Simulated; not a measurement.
# La2H4, PBE: a self-consistent calculation at fixed positions

Program: an electronic-structure code (development build), plane waves with its own PAW datasets. The cell is strained, with displaced atoms. It was generated, and needn't be a real material.

## Input

Lengths are in Å, energies in eV and positions fractional. Keys for the starting density, mixing and convergence are left out.

```yaml
crystal:
  lattice:
    - [-2.836776, 0.062332, 2.833779]
    - [2.864648, -0.008103, 2.861651]
    - [-0.070436, 5.662424, 0.054229]
  atoms:
    - { symbol: La, position: [0.002779, 0.987239, 0.027632] }
    - { symbol: La, position: [0.49834, 0.546087, 0.513575] }
    - { symbol: H, position: [0.016245, 0.499722, 0.266461] }
    - { symbol: H, position: [0.574503, 0.98773, 0.747548] }
    - { symbol: H, position: [0.98751, 0.520612, 0.77157] }
    - { symbol: H, position: [0.502741, 0.041779, 0.23815] }
kpoints:
  mp_grid: { grid: [5, 5, 3], shift: [0.0, 0.0, 0.0] }
magnetization:
  spin_polarized: false
scf:
  occupations: { method: gaussian, width: 0.2331 }
  lower_state_search: "off"
hamiltonian:
  pseudopotentials: { kind: paw }
  xc: pbe
basis:
  ecutwfc: 420
```

## Result

- Free energy: -12567.1425 eV per cell, -2094.5238 eV per atom (its zero depends on the PAW datasets)
- Energy extrapolated to zero smearing: -12567.1055 eV per cell
- Valence electrons: 26
- k-points at the start of the run: 38
- Spin: not polarised

Electrons near each atom are the smooth valence density's integral over a sphere (radii in Å: La 1.40, H 0.66). The spheres may overlap, only waves up to 11 Å⁻¹ are summed, and the values aren't ionic charges.

| Atom | Electrons |
|---|---|
| La 1 | 8.18 |
| La 2 | 8.17 |
| H 3 | 0.67 |
| H 4 | 0.67 |
| H 5 | 0.66 |
| H 6 | 0.67 |

Long-wave Fourier components of the smooth valence density, as its integral over the cell times exp(-iG·r), in electrons:

| h k l | d, Å | Re | Im |
|---|---|---|---|
| 0 0 1 | 5.660 | 0.00 | -0.69 |
| 0 1 0 | 4.049 | 0.21 | 2.17 |
| 1 0 0 | 4.008 | 0.10 | 0.25 |
| 1 0 1 | 3.320 | 8.65 | -1.13 |
| 0 1 -1 | 3.300 | 9.38 | 0.18 |
| 0 1 1 | 3.287 | 8.44 | -2.06 |
| 1 0 -1 | 3.224 | 9.28 | 1.03 |
| 1 -1 0 | 2.850 | 4.38 | 0.87 |
| 1 1 0 | 2.847 | 4.34 | -0.17 |
| 0 0 2 | 2.830 | 4.10 | -1.64 |
| 1 -1 1 | 2.571 | -0.41 | -1.39 |
| 1 1 1 | 2.563 | 0.08 | 0.74 |
| 1 1 -1 | 2.524 | -0.05 | 1.20 |
| 1 -1 -1 | 2.520 | 0.45 | -0.99 |

This state isn't known to be the ground state.
